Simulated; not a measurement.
# Sb4Ag2Ce2, r2SCAN +U: a self-consistent calculation at fixed positions

Program: an electronic-structure code (development build), plane waves with its own PAW datasets. The cell is strained, with displaced atoms. It was generated, and needn't be a real material.

## Input

Lengths are in Å, energies in eV and positions fractional. Keys for the starting density, mixing and convergence are left out.

```yaml
crystal:
  lattice:
    - [4.419365, 0.002361, 0.002716]
    - [0.002361, 4.420331, -0.000698]
    - [0.006672, -0.001715, 10.850767]
  atoms:
    - { symbol: Sb, position: [0.744485, 0.250719, 0.995294] }
    - { symbol: Sb, position: [0.258014, 0.733664, 0.002245] }
    - { symbol: Ag, position: [0.752425, 0.262658, 0.498508] }
    - { symbol: Ag, position: [0.250395, 0.720975, 0.509202] }
    - { symbol: Sb, position: [0.236178, 0.240416, 0.673387] }
    - { symbol: Sb, position: [0.735392, 0.750088, 0.33203] }
    - { symbol: Ce, position: [0.238201, 0.243293, 0.234844], spin: 1.0 }
    - { symbol: Ce, position: [0.746541, 0.751807, 0.761232], spin: -1.0 }
kpoints:
  mp_grid: { grid: [4, 4, 2], shift: [0.0, 0.0, 0.5] }
magnetization:
  spin_polarized: true
scf:
  occupations: { method: fermi_dirac }
hamiltonian:
  pseudopotentials: { kind: paw }
  xc: r2scan
  hubbard:
    projectors: all-electron-ortho-atomic
    sites: [{ species: Ce, l: f, u: 5.57, j: 0.56 }]
basis:
  ecutwfc: 500
```

## Result

- Free energy: -54389.3757 eV per cell, -6798.6720 eV per atom (its zero depends on the PAW datasets)
- Energy extrapolated to zero smearing: -54389.3429 eV per cell
- Valence electrons: 122
- k-points at the start of the run: 16
- Spin: collinear
- Total spin moment of the cell: about 0.0 μB

Electrons near each atom are the smooth valence density's integral over a sphere (radii in Å: Sb 1.40, Ag 1.40, Ce 1.40). The spheres may overlap, only waves up to 11 Å⁻¹ are summed, and the values aren't ionic charges. The spin moments are the program's own, from other spheres that don't overlap.

| Atom | Electrons | Spin moment, μB |
|---|---|---|
| Sb 1 | 13.11 | 0.00 |
| Sb 2 | 13.11 | 0.00 |
| Ag 3 | 18.09 | 0.00 |
| Ag 4 | 18.09 | 0.00 |
| Sb 5 | 13.25 | 0.01 |
| Sb 6 | 13.23 | -0.01 |
| Ce 7 | 9.25 | 1.02 |
| Ce 8 | 9.26 | -1.02 |

Long-wave Fourier components of the smooth valence density, as its integral over the cell times exp(-iG·r), in electrons:

| h k l | d, Å | Re | Im |
|---|---|---|---|
| 0 0 1 | 10.851 | -19.9 | 1.36 |
| 0 0 2 | 5.425 | 27.4 | -1.17 |
| 0 1 0 | 4.420 | -4.19 | -0.23 |
| 1 0 0 | 4.419 | -0.44 | 0.03 |
| 1 0 1 | 4.095 | 5.30 | 0.56 |
| 0 1 -1 | 4.094 | -2.86 | -0.58 |
| 0 1 1 | 4.093 | 7.82 | -0.09 |
| 1 0 -1 | 4.091 | -7.37 | -1.59 |
| 0 0 3 | 3.617 | 9.48 | 1.37 |
| 1 0 2 | 3.429 | -22.0 | -1.00 |
| 0 1 -2 | 3.427 | 10.4 | 0.40 |
| 0 1 2 | 3.426 | -21.0 | -0.04 |
| 1 0 -2 | 3.424 | 20.1 | 2.15 |
| 1 1 0 | 3.127 | 16.3 | -0.95 |

This state isn't known to be the ground state. An open f shell has many self-consistent states, and a run often ends in a higher one.
